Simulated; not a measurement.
# Rb2F6Mo2, r2SCAN +U: a self-consistent calculation at fixed positions

Program: an electronic-structure code (development build), plane waves with its own PAW datasets. The cell is a known structure type with other elements put in, at an estimated volume. It was generated, and needn't be a real material.

## Input

Lengths are in Å, energies in eV and positions fractional. Keys for the starting density, mixing and convergence are left out.

```yaml
crystal:
  lattice:
    - [4.159021, 0.0, 4.159021]
    - [0.0, 4.159021, 0.0]
    - [4.159021, 0.0, -4.159021]
  symmetry: { detect: false, time_reversal: true }
  atoms:
    - { symbol: Rb, position: [0.0, 0.0, 0.0] }
    - { symbol: Rb, position: [0.5, 0.0, 0.5] }
    - { symbol: F, position: [0.25, 0.5, 0.25] }
    - { symbol: F, position: [0.75, 0.5, 0.75] }
    - { symbol: F, position: [0.25, 0.5, 0.75] }
    - { symbol: F, position: [0.75, 0.5, 0.25] }
    - { symbol: F, position: [0.0, 0.0, 0.5] }
    - { symbol: F, position: [0.5, 0.0, 0.0] }
    - { symbol: Mo, position: [0.0, 0.5, 0.5], spin: 2.0 }
    - { symbol: Mo, position: [0.5, 0.5, 0.0], spin: 2.0 }
kpoints:
  mp_grid: { grid: [3, 4, 3], shift: [0.5, 0.5, 0.5] }
magnetization:
  spin_polarized: true
scf:
  occupations: { method: methfessel_paxton, width: 0.0667 }
  lower_state_search: standard
hamiltonian:
  pseudopotentials: { kind: paw }
  xc: r2scan
  hubbard:
    projectors: all-electron-ortho-atomic
    sites: [{ species: Mo, l: d, u_eff: 1.97 }]
    double_counting: amf
basis:
  ecutwfc: 500
```

## Result

- Free energy: -21355.9840 eV per cell, -2135.5984 eV per atom (its zero depends on the PAW datasets)
- Energy extrapolated to zero smearing: -21355.9840 eV per cell
- Valence electrons: 88
- k-points at the start of the run: 18
- Spin: collinear
- Total spin moment of the cell: about 0.0 μB

Electrons near each atom are the smooth valence density's integral over a sphere (radii in Å: Rb 1.40, F 0.96, Mo 1.40). The spheres may overlap, only waves up to 11 Å⁻¹ are summed, and the values aren't ionic charges. The spin moments are the program's own, from other spheres that don't overlap.

| Atom | Electrons | Spin moment, μB |
|---|---|---|
| Rb 1 | 7.50 | 0.00 |
| Rb 2 | 7.50 | 0.00 |
| F 3 | 6.81 | 0.02 |
| F 4 | 6.81 | 0.02 |
| F 5 | 6.81 | -0.02 |
| F 6 | 6.81 | -0.02 |
| F 7 | 6.81 | 0.06 |
| F 8 | 6.81 | -0.06 |
| Mo 9 | 12.90 | 1.07 |
| Mo 10 | 12.90 | -1.07 |

Long-wave Fourier components of the smooth valence density, as its integral over the cell times exp(-iG·r), in electrons:

| h k l | d, Å | Re | Im |
|---|---|---|---|
| 0 1 0 | 4.159 | -20.9 | 0.00 |
| 1 0 1 | 4.159 | -20.9 | 0.00 |
| 1 0 -1 | 4.159 | -20.9 | 0.00 |
| 0 1 1 | 3.396 | 0.12 | 0.00 |
| 0 1 -1 | 3.396 | -0.12 | 0.00 |
| 0 0 2 | 2.941 | 12.4 | 0.00 |
| 1 1 1 | 2.941 | 12.4 | 0.00 |
| 1 1 -1 | 2.941 | 12.4 | 0.00 |
| 1 -1 1 | 2.941 | 12.6 | 0.00 |
| 1 -1 -1 | 2.941 | 12.6 | 0.00 |
| 2 0 0 | 2.941 | 12.5 | 0.00 |
| 1 0 2 | 2.630 | -0.16 | 0.00 |
| 1 0 -2 | 2.630 | 0.16 | 0.00 |
| 2 0 1 | 2.630 | 0.16 | 0.00 |

This state isn't known to be the ground state.
